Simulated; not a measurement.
# Bi2LaNi2, r2SCAN: a self-consistent calculation at fixed positions

Program: an electronic-structure code (development build), plane waves with its own PAW datasets. The cell is a known structure type with other elements put in, then strained and with its atoms displaced. It was generated, and needn't be a real material.

## Input

Lengths are in Å, energies in eV and positions fractional. Keys for the starting density, mixing and convergence are left out.

```yaml
crystal:
  lattice:
    - [0.002894, 4.466358, -0.046061]
    - [4.235794, 0.002894, 0.091286]
    - [2.009627, 2.289987, -5.194713]
  atoms:
    - { symbol: Bi, position: [0.374154, 0.347653, 0.30498] }
    - { symbol: Bi, position: [0.706599, 0.616172, 0.696133] }
    - { symbol: La, position: [0.987579, 0.035807, 0.012464] }
    - { symbol: Ni, position: [0.767684, 0.149063, 0.482529] }
    - { symbol: Ni, position: [0.242009, 0.782939, 0.507839] }
kpoints:
  mp_grid: { grid: [5, 5, 4], shift: [0.0, 0.0, 0.0] }
magnetization:
  spin_polarized: false
scf:
  occupations: { method: fermi_dirac }
  lower_state_search: "off"
hamiltonian:
  pseudopotentials: { kind: paw }
  xc: r2scan
basis:
  ecutwfc: 500
```

## Result

- Free energy: -42776.9463 eV per cell, -8555.3893 eV per atom (its zero depends on the PAW datasets)
- Energy extrapolated to zero smearing: -42776.9197 eV per cell
- Valence electrons: 77
- k-points at the start of the run: 51
- Spin: not polarised

Electrons near each atom are the smooth valence density's integral over a sphere (radii in Å: Bi 1.40, La 1.40, Ni 1.38). The spheres may overlap, only waves up to 11 Å⁻¹ are summed, and the values aren't ionic charges.

| Atom | Electrons |
|---|---|
| Bi 1 | 13.35 |
| Bi 2 | 13.44 |
| La 3 | 8.24 |
| Ni 4 | 18.39 |
| Ni 5 | 18.42 |

Long-wave Fourier components of the smooth valence density, as its integral over the cell times exp(-iG·r), in electrons:

| h k l | d, Å | Re | Im |
|---|---|---|---|
| 0 0 1 | 5.213 | -33.0 | -1.55 |
| 1 0 1 | 4.136 | -6.93 | 3.46 |
| 1 0 0 | 4.074 | -1.54 | 3.01 |
| 0 1 0 | 3.982 | 4.55 | -0.22 |
| 0 1 1 | 3.865 | -18.2 | -6.33 |
| 1 1 1 | 3.075 | -4.71 | -8.67 |
| 1 -1 0 | 3.069 | -4.89 | 1.42 |
| 1 0 2 | 2.771 | 14.4 | -3.79 |
| 0 1 -1 | 2.744 | 7.76 | -0.56 |
| 1 0 -1 | 2.715 | 12.5 | -2.64 |
| 1 -1 1 | 2.699 | 24.5 | -3.63 |
| 1 1 0 | 2.668 | 22.8 | 4.63 |
| 0 1 2 | 2.632 | 29.6 | 4.10 |
| 1 1 2 | 2.630 | 19.8 | 5.27 |

This state isn't known to be the ground state.
